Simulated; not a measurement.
# Mn6Ge5GaZr, a composed functional: a self-consistent calculation at fixed positions

Program: an electronic-structure code (development build), plane waves with its own PAW datasets. The cell is a crystal's, with a point defect. It was generated, and needn't be a real material.

## Input

Lengths are in Å, energies in eV and positions fractional. Keys for the starting density, mixing and convergence are left out.

```yaml
crystal:
  lattice:
    - [2.578016, 4.435324, 0.01662]
    - [-2.522164, 4.403077, -0.008183]
    - [0.03909, 0.007677, 8.008916]
  atoms:
    - { symbol: Mn, position: [0.517925, 0.487622, 0.26128] }
    - { symbol: Mn, position: [0.475593, 0.012562, 0.251267] }
    - { symbol: Mn, position: [0.004921, 0.505633, 0.259331] }
    - { symbol: Mn, position: [0.989183, 0.492235, 0.757412] }
    - { symbol: Mn, position: [0.519886, 0.998565, 0.74507] }
    - { symbol: Mn, position: [0.477753, 0.511697, 0.757592] }
    - { symbol: Ge, position: [0.320679, 0.331164, 0.494676] }
    - { symbol: Ga, position: [0.676564, 0.652442, 0.500639] }
    - { symbol: Zr, position: [0.98335, 0.003928, 0.483727] }
    - { symbol: Ge, position: [0.99602, 0.020177, 0.16823] }
    - { symbol: Ge, position: [0.981768, 0.012665, 0.833593] }
    - { symbol: Ge, position: [0.354048, 0.325094, 0.99319] }
    - { symbol: Ge, position: [0.663626, 0.652001, 0.005842] }
kpoints:
  mp_grid: { grid: [4, 4, 3], shift: [0.0, 0.0, 0.5] }
magnetization:
  spin_polarized: false
scf:
  occupations: { method: fermi_dirac }
  lower_state_search: "off"
hamiltonian:
  pseudopotentials: { kind: paw }
  xc: { exchange: r2scan, correlation: pbesol }
basis:
  ecutwfc: 500
```

## Result

- Free energy: -52983.5752 eV per cell, -4075.6596 eV per atom (its zero depends on the PAW datasets)
- Energy extrapolated to zero smearing: -52983.2474 eV per cell
- Valence electrons: 185
- k-points at the start of the run: 26
- Spin: not polarised

Electrons near each atom are the smooth valence density's integral over a sphere (radii in Å: Mn 1.40, Ge 1.40, Ga 1.40, Zr 1.40). The spheres may overlap, only waves up to 11 Å⁻¹ are summed, and the values aren't ionic charges.

| Atom | Electrons |
|---|---|
| Mn 1 | 15.02 |
| Mn 2 | 15.01 |
| Mn 3 | 15.01 |
| Mn 4 | 14.95 |
| Mn 5 | 14.96 |
| Mn 6 | 15.00 |
| Ge 7 | 13.50 |
| Ga 8 | 12.62 |
| Zr 9 | 10.05 |
| Ge 10 | 13.23 |
| Ge 11 | 13.16 |
| Ge 12 | 13.30 |
| Ge 13 | 13.26 |

Long-wave Fourier components of the smooth valence density, as its integral over the cell times exp(-iG·r), in electrons:

| h k l | d, Å | Re | Im |
|---|---|---|---|
| 0 0 1 | 8.009 | 2.26 | -1.46 |
| 1 0 0 | 4.441 | -16.1 | 2.24 |
| 1 1 0 | 4.419 | -14.9 | -0.05 |
| 0 1 0 | 4.393 | -17.4 | -5.77 |
| 0 0 2 | 4.004 | -32.2 | 7.44 |
| 1 0 1 | 3.900 | -0.98 | 0.30 |
| 1 1 1 | 3.872 | 2.86 | -1.67 |
| 1 0 -1 | 3.869 | 2.87 | 2.06 |
| 1 1 -1 | 3.866 | 8.86 | -0.55 |
| 0 1 -1 | 3.864 | 5.20 | 0.11 |
| 0 1 1 | 3.840 | 1.34 | -1.13 |
| 1 0 2 | 2.988 | -1.53 | 1.25 |
| 0 1 -2 | 2.970 | -5.04 | 4.19 |
| 1 1 2 | 2.970 | -4.45 | 2.03 |

This state isn't known to be the ground state.
